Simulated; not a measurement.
# C2H6, r2SCAN: a self-consistent calculation at fixed positions

Program: an electronic-structure code (development build), plane waves with its own PAW datasets. The system is an isolated atom, molecule or cluster in a periodic box.

## Input

Lengths are in Å, energies in eV and positions fractional. Keys for the starting density, mixing and convergence are left out.

```yaml
crystal:
  lattice:
    - [9.662063, 0.0, 0.0]
    - [0.0, 9.896477, 0.0]
    - [0.0, 0.0, 9.327562]
  atoms:
    - { symbol: C, position: [0.523219459, 0.565762393, 0.507175911] }
    - { symbol: C, position: [0.481029892, 0.423319591, 0.531873368] }
    - { symbol: H, position: [0.450726567, 0.632640165, 0.551381828] }
    - { symbol: H, position: [0.623727548, 0.583479554, 0.553260223] }
    - { symbol: H, position: [0.530519645, 0.586438778, 0.389766183] }
    - { symbol: H, position: [0.548167157, 0.376018151, 0.610233817] }
    - { symbol: H, position: [0.489653058, 0.367359835, 0.434251014] }
    - { symbol: H, position: [0.376272452, 0.420716736, 0.563876143] }
kpoints:
  mp_grid: { grid: [1, 1, 1], shift: [0.0, 0.0, 0.0] }
magnetization:
  spin_polarized: false
scf:
  occupations: { method: fermi_dirac }
  lower_state_search: "off"
hamiltonian:
  pseudopotentials: { kind: paw }
  xc: r2scan
basis:
  ecutwfc: 500
```

## Result

- Free energy: -600.4147 eV per cell, -75.0518 eV per atom (its zero depends on the PAW datasets)
- Energy extrapolated to zero smearing: -600.4147 eV per cell
- Valence electrons: 14
- k-points at the start of the run: 1
- Spin: not polarised

Electrons near each atom are the smooth valence density's integral over a sphere (radii in Å: C 1.06, H 0.66). The spheres may overlap, only waves up to 11 Å⁻¹ are summed, and the values aren't ionic charges.

| Atom | Electrons |
|---|---|
| C 1 | 4.73 |
| C 2 | 4.77 |
| H 3 | 0.94 |
| H 4 | 0.90 |
| H 5 | 0.86 |
| H 6 | 0.89 |
| H 7 | 0.91 |
| H 8 | 0.93 |

Long-wave Fourier components of the smooth valence density, as its integral over the cell times exp(-iG·r), in electrons:

| h k l | d, Å | Re | Im |
|---|---|---|---|
| 0 1 0 | 9.896 | -11.3 | -0.39 |
| 1 0 0 | 9.662 | -12.7 | 0.21 |
| 0 0 1 | 9.328 | -12.6 | 1.52 |
| 1 1 0 | 6.913 | 9.42 | 0.18 |
| 1 -1 0 | 6.913 | 11.0 | -0.60 |
| 0 1 1 | 6.788 | 10.7 | -0.95 |
| 0 1 -1 | 6.788 | 9.67 | 1.49 |
| 1 0 1 | 6.711 | 11.5 | -1.41 |
| 1 0 -1 | 6.711 | 11.2 | 1.10 |
| 1 1 1 | 5.554 | -9.07 | 0.85 |
| 1 1 -1 | 5.554 | -7.88 | -1.10 |
| 1 -1 1 | 5.554 | -9.59 | 1.47 |
| 1 -1 -1 | 5.554 | -10.3 | -0.58 |
| 0 2 0 | 4.948 | 5.21 | 0.36 |

This state isn't known to be the ground state.
